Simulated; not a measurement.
# Mg8C11, r2SCAN: a self-consistent calculation at fixed positions

Program: an electronic-structure code (development build), plane waves with its own PAW datasets. The cell is a crystal's, with a point defect. It was generated, and needn't be a real material.

## Input

Lengths are in Å, energies in eV and positions fractional. Keys for the starting density, mixing and convergence are left out.

```yaml
crystal:
  lattice:
    - [3.606619, 2.311368, 4.699571]
    - [4.795894, -4.654755, 0.006092]
    - [1.191093, 2.345257, -4.726895]
  atoms:
    - { symbol: Mg, position: [0.289138, 0.399921, 0.506206] }
    - { symbol: Mg, position: [0.311984, 0.902703, 0.517216] }
    - { symbol: Mg, position: [0.795375, 0.399507, 0.991767] }
    - { symbol: Mg, position: [0.81631, 0.916813, 0.019679] }
    - { symbol: Mg, position: [0.1795, 0.090223, 0.970662] }
    - { symbol: Mg, position: [0.187754, 0.595092, 0.002856] }
    - { symbol: Mg, position: [0.692756, 0.107967, 0.493537] }
    - { symbol: Mg, position: [0.698558, 0.598138, 0.522537] }
    - { symbol: C, position: [0.00952, 0.655193, 0.272049] }
    - { symbol: C, position: [0.53967, 0.143323, 0.79469] }
    - { symbol: C, position: [0.517747, 0.645104, 0.763294] }
    - { symbol: C, position: [0.476267, 0.36166, 0.222826] }
    - { symbol: C, position: [0.498346, 0.851076, 0.253484] }
    - { symbol: C, position: [0.985184, 0.33979, 0.716934] }
    - { symbol: C, position: [0.98794, 0.842135, 0.716068] }
    - { symbol: C, position: [0.013468, 0.247291, 0.521596] }
    - { symbol: C, position: [0.981092, 0.732051, 0.489982] }
    - { symbol: C, position: [0.500325, 0.254731, 0.024429] }
    - { symbol: C, position: [0.496977, 0.749882, 0.999355] }
kpoints:
  mp_grid: { grid: [3, 3, 4], shift: [0.5, 0.0, 0.5] }
magnetization:
  spin_polarized: false
scf:
  occupations: { method: methfessel_paxton, width: 0.0402 }
  lower_state_search: "off"
hamiltonian:
  pseudopotentials: { kind: paw }
  xc: r2scan
total_charge: 1
basis:
  ecutwfc: 500
```

## Result

- Free energy: -18181.8225 eV per cell, -956.9380 eV per atom (its zero depends on the PAW datasets)
- Energy extrapolated to zero smearing: -18181.8227 eV per cell
- Valence electrons: 123
- k-points at the start of the run: 18
- Spin: not polarised

Electrons near each atom are the smooth valence density's integral over a sphere (radii in Å: Mg 1.40, C 1.06). The spheres may overlap, only waves up to 11 Å⁻¹ are summed, and the values aren't ionic charges.

| Atom | Electrons |
|---|---|
| Mg 1 | 9.17 |
| Mg 2 | 9.15 |
| Mg 3 | 9.16 |
| Mg 4 | 9.12 |
| Mg 5 | 9.11 |
| Mg 6 | 9.24 |
| Mg 7 | 9.24 |
| Mg 8 | 9.42 |
| C 9 | 4.39 |
| C 10 | 4.08 |
| C 11 | 4.17 |
| C 12 | 4.45 |
| C 13 | 4.04 |
| C 14 | 4.54 |
| C 15 | 4.29 |
| C 16 | 4.39 |
| C 17 | 4.78 |
| C 18 | 4.66 |
| C 19 | 4.26 |

Long-wave Fourier components of the smooth valence density, as its integral over the cell times exp(-iG·r), in electrons:

| h k l | d, Å | Re | Im |
|---|---|---|---|
| 0 1 0 | 6.572 | -2.14 | 2.08 |
| 1 0 0 | 5.888 | -1.72 | 1.49 |
| 0 0 1 | 5.016 | -0.36 | 5.92 |
| 1 0 -1 | 4.716 | 7.76 | -3.09 |
| 1 1 0 | 4.648 | -0.66 | 2.90 |
| 1 1 -1 | 4.205 | -3.77 | -0.53 |
| 0 1 -1 | 4.187 | -2.18 | -2.61 |
| 1 -1 0 | 4.163 | -2.24 | -1.47 |
| 0 1 1 | 3.814 | 4.00 | 0.44 |
| 1 -1 -1 | 3.543 | 1.23 | -2.85 |
| 1 0 1 | 3.293 | 7.68 | 3.41 |
| 0 2 0 | 3.286 | 4.86 | 1.42 |
| 2 0 -1 | 3.045 | -0.81 | -1.15 |
| 1 2 0 | 3.015 | 3.12 | 0.06 |

This state isn't known to be the ground state.
